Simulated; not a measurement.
# Sr2Cl2F2, PBE: a self-consistent calculation at fixed positions

Program: an electronic-structure code (development build), plane waves with its own PAW datasets. The cell is a known structure type with other elements put in, at an estimated volume. It was generated, and needn't be a real material.

## Input

Lengths are in Å, energies in eV and positions fractional. Keys for the starting density, mixing and convergence are left out.

```yaml
crystal:
  lattice:
    - [4.345596, 0.0, 0.0]
    - [0.0, 4.345596, 0.0]
    - [0.0, 0.0, 7.172932]
  atoms:
    - { symbol: Sr, position: [0.25, 0.25, 0.1911] }
    - { symbol: Sr, position: [0.75, 0.75, 0.8089] }
    - { symbol: Cl, position: [0.25, 0.25, 0.6497] }
    - { symbol: Cl, position: [0.75, 0.75, 0.3503] }
    - { symbol: F, position: [0.75, 0.25, 0.0] }
    - { symbol: F, position: [0.25, 0.75, 0.0] }
kpoints:
  mp_grid: { grid: [4, 4, 3], shift: [0.5, 0.5, 0.5] }
magnetization:
  spin_polarized: false
scf:
  occupations: { method: gaussian, width: 0.2833 }
  lower_state_search: "off"
hamiltonian:
  pseudopotentials: { kind: paw }
  xc: pbe
basis:
  ecutwfc: 420
```

## Result

- Free energy: -10877.9338 eV per cell, -1812.9890 eV per atom (its zero depends on the PAW datasets)
- Energy extrapolated to zero smearing: -10877.9338 eV per cell
- Valence electrons: 48
- k-points at the start of the run: 6
- Spin: not polarised

Electrons near each atom are the smooth valence density's integral over a sphere (radii in Å: Sr 1.40, Cl 1.28, F 0.96). The spheres may overlap, only waves up to 11 Å⁻¹ are summed, and the values aren't ionic charges.

| Atom | Electrons |
|---|---|
| Sr 1 | 7.94 |
| Sr 2 | 7.94 |
| Cl 3 | 6.22 |
| Cl 4 | 6.22 |
| F 5 | 6.70 |
| F 6 | 6.70 |

Long-wave Fourier components of the smooth valence density, as its integral over the cell times exp(-iG·r), in electrons:

| h k l | d, Å | Re | Im |
|---|---|---|---|
| 0 0 1 | 7.173 | 12.1 | 0.00 |
| 0 1 1 | 3.717 | -3.27 | 0.00 |
| 0 1 -1 | 3.717 | 3.27 | 0.00 |
| 1 0 1 | 3.717 | -3.27 | 0.00 |
| 1 0 -1 | 3.717 | 3.27 | 0.00 |
| 0 0 2 | 3.587 | 1.15 | 0.00 |
| 1 1 0 | 3.073 | -5.64 | 0.00 |
| 1 -1 0 | 3.073 | 5.64 | 0.00 |
| 1 1 1 | 2.825 | 11.4 | 0.00 |
| 1 1 -1 | 2.825 | 11.4 | 0.00 |
| 1 -1 1 | 2.825 | -11.4 | 0.00 |
| 1 -1 -1 | 2.825 | -11.4 | 0.00 |
| 0 1 2 | 2.766 | -11.6 | 0.00 |
| 0 1 -2 | 2.766 | 11.6 | 0.00 |

This state isn't known to be the ground state.
